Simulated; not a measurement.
# CCl3, revPBE0: a self-consistent calculation at fixed positions

Program: an electronic-structure code (development build), plane waves with its own PAW datasets. The system is an isolated atom, molecule or cluster in a periodic box.

## Input

Lengths are in Å, energies in eV and positions fractional. Keys for the starting density, mixing and convergence are left out.

```yaml
crystal:
  lattice:
    - [10.585, 0.0, 0.0]
    - [0.0, 9.452054, 0.0]
    - [0.0, 0.0, 10.085961]
  atoms:
    - { symbol: C, position: [0.516331145, 0.555448614, 0.49189684] }
    - { symbol: Cl, position: [0.376353348, 0.578536037, 0.594624285] }
    - { symbol: Cl, position: [0.484463443, 0.421463963, 0.394974776] }
    - { symbol: Cl, position: [0.623646652, 0.490709691, 0.605025224] }
kpoints:
  mp_grid: { grid: [1, 1, 1], shift: [0, 0, 0] }
magnetization:
  spin_polarized: false
scf:
  occupations: { method: fermi_dirac }
hamiltonian:
  pseudopotentials: { kind: paw }
  xc: revpbe0
basis:
  ecutwfc: 420
```

## Result

- Free energy: -3496.3793 eV per cell, -874.0948 eV per atom (its zero depends on the PAW datasets)
- Valence electrons: 25
- k-points at the start of the run: 1
- Spin: not polarised

Electrons near each atom are the smooth valence density's integral over a sphere (radii in Å: C 1.06, Cl 1.28). The spheres may overlap, only waves up to 11 Å⁻¹ are summed, and the values aren't ionic charges.

| Atom | Electrons |
|---|---|
| C 1 | 4.12 |
| Cl 2 | 6.30 |
| Cl 3 | 6.52 |
| Cl 4 | 6.41 |

Long-wave Fourier components of the smooth valence density, as its integral over the cell times exp(-iG·r), in electrons:

| h k l | d, Å | Re | Im |
|---|---|---|---|
| 1 0 0 | 10.585 | -19.7 | -0.28 |
| 0 0 1 | 10.086 | -19.6 | 3.52 |
| 0 1 0 | 9.452 | -21.4 | 0.97 |
| 1 0 1 | 7.302 | 14.9 | -1.00 |
| 1 0 -1 | 7.302 | 16.1 | 1.58 |
| 1 1 0 | 7.050 | 18.8 | -0.49 |
| 1 -1 0 | 7.050 | 15.0 | -0.12 |
| 0 1 1 | 6.897 | 13.7 | -4.33 |
| 0 1 -1 | 6.897 | 19.9 | 2.21 |
| 1 1 1 | 5.779 | -11.5 | 3.25 |
| 1 1 -1 | 5.779 | -18.1 | -2.07 |
| 1 -1 1 | 5.779 | -13.6 | -0.30 |
| 1 -1 -1 | 5.779 | -10.0 | -0.24 |
| 2 0 0 | 5.293 | 8.73 | 0.44 |

This state isn't known to be the ground state.
